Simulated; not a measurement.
# Sm2N2, PBEsol: a self-consistent calculation at fixed positions

Program: an electronic-structure code (development build), plane waves with its own PAW datasets. The cell is strained, with displaced atoms. It was generated, and needn't be a real material.

## Input

Lengths are in Å, energies in eV and positions fractional. Keys for the starting density, mixing and convergence are left out.

```yaml
crystal:
  lattice:
    - [-2.41447, 0.022028, 2.569066]
    - [2.423124, -0.031658, 2.57772]
    - [-0.053686, 5.159412, -0.009629]
  atoms:
    - { symbol: Sm, position: [0.957771, 0.981816, 0.01976], spin: 5, spin_axis: [-0.69341, 0.05836, -0.71817] }
    - { symbol: Sm, position: [0.462286, 0.492584, 0.521611], spin: 5, spin_axis: [0.50266, 0.62913, -0.5929] }
    - { symbol: "N", position: [0.991595, 0.962232, 0.533779] }
    - { symbol: "N", position: [0.456543, 0.505994, 0.00728] }
kpoints:
  mp_grid: { grid: [5, 5, 4], shift: [0.0, 0.5, 0.5] }
magnetization:
  noncollinear: true
  spin_orbit: false
scf:
  occupations: { method: fermi_dirac, width: 0.0238 }
hamiltonian:
  pseudopotentials: { kind: paw }
  xc: pbesol
basis:
  ecutwfc: 420
```

## Result

- Free energy: -17051.2768 eV per cell, -4262.8192 eV per atom (its zero depends on the PAW datasets)
- Energy extrapolated to zero smearing: -17051.2633 eV per cell
- Valence electrons: 42
- k-points at the start of the run: 50
- Spin: spinor wavefunctions
- Total spin moment of the cell: about (-1.4, 4.5, -8.8) μB

Electrons near each atom are the smooth valence density's integral over a sphere (radii in Å: Sm 1.40, N 1.02). The spheres may overlap, only waves up to 11 Å⁻¹ are summed, and the values aren't ionic charges. The spin moments are the program's own, under a smooth weight round each atom that overlaps its neighbours', so an atom can show some of a neighbour's spin and they needn't add up to the total.

| Atom | Electrons | Spin moment (x, y, z), μB |
|---|---|---|
| Sm 1 | 13.81 | -0.69, 2.24, -4.33 |
| Sm 2 | 13.83 | -0.69, 2.23, -4.32 |
| N 3 | 4.74 | 0.03, -0.09, 0.17 |
| N 4 | 4.73 | 0.03, -0.10, 0.19 |

Long-wave Fourier components of the smooth valence density, as the integral over the cell of the density times exp(-iG·r), in electrons:

| h k l | d, Å | Re | Im |
|---|---|---|---|
| 0 0 1 | 5.159 | 0.12 | 0.92 |
| 0 1 0 | 3.531 | -0.16 | 1.77 |
| 1 0 0 | 3.519 | 0.07 | -0.59 |
| 0 1 -1 | 2.939 | 10.2 | 2.04 |
| 1 0 1 | 2.925 | 10.1 | 1.83 |
| 1 0 -1 | 2.889 | 9.11 | 4.30 |
| 0 1 1 | 2.889 | 10.0 | -0.63 |
| 0 0 2 | 2.579 | 20.0 | -5.31 |
| 1 1 0 | 2.573 | 19.7 | 6.34 |
| 1 -1 0 | 2.418 | 18.7 | 2.63 |
| 1 1 -1 | 2.306 | -0.03 | -0.03 |
| 1 1 1 | 2.299 | -0.17 | 0.93 |
| 1 -1 1 | 2.208 | 0.11 | 1.41 |
| 1 -1 -1 | 2.172 | -0.07 | 0.54 |

This state isn't known to be the ground state. An open f shell has many self-consistent states, and a run often ends in a higher one.
